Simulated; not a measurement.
# PdTb, a composed functional: a self-consistent calculation at fixed positions

Program: an electronic-structure code (development build), plane waves with its own PAW datasets. The cell is a known structure type with other elements put in, at an estimated volume. It was generated, and needn't be a real material.

## Input

Lengths are in Å, energies in eV and positions fractional. Keys for the starting density, mixing and convergence are left out.

```yaml
crystal:
  lattice:
    - [0.0, 2.715494, 2.715494]
    - [2.715494, 0.0, 2.715494]
    - [2.715494, 2.715494, 0.0]
  atoms:
    - { symbol: Pd, position: [0.5, 0.5, 0.5] }
    - { symbol: Tb, position: [0.0, 0.0, 0.0] }
kpoints:
  mp_grid: { grid: [4, 4, 4], shift: [0, 0, 0] }
magnetization:
  spin_polarized: false
scf:
  occupations: { method: fermi_dirac }
hamiltonian:
  pseudopotentials: { kind: paw }
  xc:
    exchange: pbe
    correlation: pbe
    exx: { coeff: 0.434, omega: 0.302 }
basis:
  ecutwfc: 420
```

## Result

The hybrid ran on the mesh above. Its free energy and density were then corrected to a 6×6×6 mesh, by adding the change that a PBE run showed between the two meshes.

- Free energy: -16917.8866 eV per cell, -8458.9433 eV per atom (its zero depends on the PAW datasets)
- Valence electrons: 37
- Spin: not polarised

Electrons near each atom are the smooth valence density's integral over a sphere (radii in Å: Pd 1.40, Tb 1.40). The spheres may overlap, only waves up to 11 Å⁻¹ are summed, and the values aren't ionic charges.

| Atom | Electrons |
|---|---|
| Pd 1 | 17.71 |
| Tb 2 | 16.89 |

Long-wave Fourier components of the smooth valence density, as the integral over the cell of the density times exp(-iG·r), in electrons:

| h k l | d, Å | Re | Im |
|---|---|---|---|
| 0 0 1 | 3.136 | -0.27 | 0.00 |
| 0 1 0 | 3.136 | -0.27 | 0.00 |
| 1 0 0 | 3.136 | -0.27 | 0.00 |
| 1 1 1 | 3.136 | -0.27 | 0.00 |
| 0 1 1 | 2.716 | 21.3 | 0.00 |
| 1 0 1 | 2.716 | 21.3 | 0.00 |
| 1 1 0 | 2.716 | 21.3 | 0.00 |
| 0 1 -1 | 1.920 | 14.1 | 0.00 |
| 1 0 -1 | 1.920 | 14.1 | 0.00 |
| 1 1 2 | 1.920 | 14.1 | 0.00 |
| 1 -1 0 | 1.920 | 14.1 | 0.00 |
| 1 2 1 | 1.920 | 14.1 | 0.00 |
| 2 1 1 | 1.920 | 14.1 | 0.00 |
| 0 1 2 | 1.637 | 0.40 | 0.00 |

A later search on this cell and these settings reached a lower state, so the state above isn't the ground state. Spin polarisation was switched off, and a magnetic state may lie much lower.
